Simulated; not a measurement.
# Se2LaFe, RPBE +U with spin-orbit coupling: a self-consistent calculation at fixed positions

Program: an electronic-structure code (development build), plane waves with its own PAW datasets. The cell is a known structure type with other elements put in, at an estimated volume. It was generated, and needn't be a real material.

## Input

Lengths are in Å, energies in eV and positions fractional. Keys for the starting density, mixing and convergence are left out.

```yaml
crystal:
  lattice:
    - [4.022441, 0.0, 0.0]
    - [-2.011221, 3.483538, 0.0]
    - [0.0, -2.322355, 7.17412]
  atoms:
    - { symbol: Se, position: [0.2351, 0.4702, 0.7053] }
    - { symbol: Se, position: [0.7649, 0.5298, 0.2947] }
    - { symbol: La, position: [0.5, 0.0, 0.5] }
    - { symbol: Fe, position: [0.0, 0.0, 0.0], spin: 4, spin_axis: [0.0, -0.30798, 0.95139] }
kpoints:
  mp_grid: { grid: [5, 5, 3], shift: [0.0, 0.5, 0.5] }
magnetization:
  noncollinear: true
  spin_orbit: true
scf:
  occupations: { method: fermi_dirac, width: 0.0149 }
hamiltonian:
  pseudopotentials: { kind: paw_fr }
  xc: rpbe
  hubbard:
    projectors: all-electron-ortho-atomic
    sites: [{ species: Fe, l: d, u: 7.67, j: 0.41 }]
basis:
  ecutwfc: 420
```

## Result

- Free energy: -21702.0222 eV per cell, -5425.5055 eV per atom (its zero depends on the PAW datasets)
- Energy extrapolated to zero smearing: -21702.0222 eV per cell
- Valence electrons: 59
- k-points at the start of the run: 24
- Spin: spinor wavefunctions
- Total spin moment of the cell: about (0.0, -0.9, 2.9) μB

Electrons near each atom are the smooth valence density's integral over a sphere (radii in Å: Se 1.40, La 1.40, Fe 1.40). The spheres may overlap, only waves up to 11 Å⁻¹ are summed, and the values aren't ionic charges. The spin moments are the program's own, under a smooth weight round each atom that overlaps its neighbours', so an atom can show some of a neighbour's spin and they needn't add up to the total.

| Atom | Electrons | Spin moment (x, y, z), μB |
|---|---|---|
| Se 1 | 15.24 | 0.00, 0.00, -0.01 |
| Se 2 | 15.24 | 0.00, 0.00, -0.01 |
| La 3 | 8.46 | 0.00, 0.00, 0.00 |
| Fe 4 | 14.82 | 0.00, -0.82, 2.54 |

Eigenvalues of the Hubbard occupation matrices (spin and orbital together):

- Fe 4 3d: 0.00 0.01 0.01 0.97 0.98 0.99 0.99 0.99 0.99 0.99

Long-wave Fourier components of the smooth valence density, as its integral over the cell times exp(-iG·r), in electrons:

| h k l | d, Å | Re | Im |
|---|---|---|---|
| 0 0 1 | 7.174 | -2.30 | 0.00 |
| 0 0 2 | 3.587 | -2.75 | 0.00 |
| 0 1 -1 | 3.439 | 9.53 | 0.00 |
| 1 0 0 | 3.439 | 9.54 | 0.00 |
| 1 -1 0 | 3.439 | 9.54 | 0.00 |
| 0 1 0 | 3.314 | -6.07 | 0.00 |
| 1 0 -1 | 3.314 | -6.06 | 0.00 |
| 1 -1 1 | 3.314 | -6.06 | 0.00 |
| 1 0 1 | 2.924 | 35.2 | 0.00 |
| 1 -1 -1 | 2.924 | 35.2 | 0.00 |
| 0 1 -2 | 2.924 | 35.2 | 0.00 |
| 0 1 1 | 2.708 | 16.7 | 0.00 |
| 1 -1 2 | 2.708 | 16.7 | 0.00 |
| 1 0 -2 | 2.708 | 16.7 | 0.00 |

This state isn't known to be the ground state.
